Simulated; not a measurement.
# Au6, PBE: a self-consistent calculation at fixed positions

Program: an electronic-structure code (development build), plane waves with its own PAW datasets. The cell is a known structure type with other elements put in, then strained and with its atoms displaced. It was generated, and needn't be a real material.

## Input

Lengths are in Å, energies in eV and positions fractional. Keys for the starting density, mixing and convergence are left out.

```yaml
crystal:
  lattice:
    - [4.008592, -0.043737, 0.077587]
    - [-2.042173, 3.575444, 0.005055]
    - [0.132275, 0.086321, 6.915354]
  atoms:
    - { symbol: Au, position: [0.97364, 0.015753, 0.210357] }
    - { symbol: Au, position: [0.025998, 0.046311, 0.764243] }
    - { symbol: Au, position: [0.636207, 0.269911, 0.026508] }
    - { symbol: Au, position: [0.334565, 0.676246, 0.263879] }
    - { symbol: Au, position: [0.344724, 0.63845, 0.744093] }
    - { symbol: Au, position: [0.620578, 0.326415, 0.489955] }
kpoints:
  mp_grid: { grid: [5, 5, 3], shift: [0.5, 0.0, 0.0] }
magnetization:
  spin_polarized: false
scf:
  occupations: { method: fermi_dirac }
  lower_state_search: "off"
hamiltonian:
  pseudopotentials: { kind: paw }
  xc: pbe
basis:
  ecutwfc: 420
```

## Result

- Free energy: -78888.0991 eV per cell, -13148.0165 eV per atom (its zero depends on the PAW datasets)
- Energy extrapolated to zero smearing: -78888.0736 eV per cell
- Valence electrons: 114
- k-points at the start of the run: 38
- Spin: not polarised

Electrons near each atom are the smooth valence density's integral over a sphere (radii in Å: Au 1.40). The spheres may overlap, only waves up to 11 Å⁻¹ are summed, and the values aren't ionic charges.

| Atom | Electrons |
|---|---|
| Au 1 | 18.64 |
| Au 2 | 18.68 |
| Au 3 | 18.08 |
| Au 4 | 18.55 |
| Au 5 | 18.65 |
| Au 6 | 17.89 |

Long-wave Fourier components of the smooth valence density, as its integral over the cell times exp(-iG·r), in electrons:

| h k l | d, Å | Re | Im |
|---|---|---|---|
| 0 0 1 | 6.910 | 3.42 | -3.41 |
| 0 1 0 | 3.552 | 3.66 | -8.08 |
| 1 -1 0 | 3.523 | 2.65 | 6.41 |
| 1 0 0 | 3.456 | -6.24 | -3.22 |
| 0 0 2 | 3.455 | -24.8 | -5.25 |
| 0 1 1 | 3.192 | 10.2 | -5.05 |
| 1 -1 1 | 3.166 | -2.29 | 7.91 |
| 1 0 1 | 3.150 | 11.4 | 3.85 |
| 0 1 -1 | 3.127 | 7.69 | -1.07 |
| 1 -1 -1 | 3.111 | 2.19 | -3.11 |
| 1 0 -1 | 3.036 | 0.18 | 0.75 |
| 0 1 2 | 2.509 | -15.7 | -33.5 |
| 1 0 2 | 2.502 | -17.1 | 27.8 |
| 1 -1 2 | 2.494 | -19.5 | -38.4 |

This state isn't known to be the ground state.
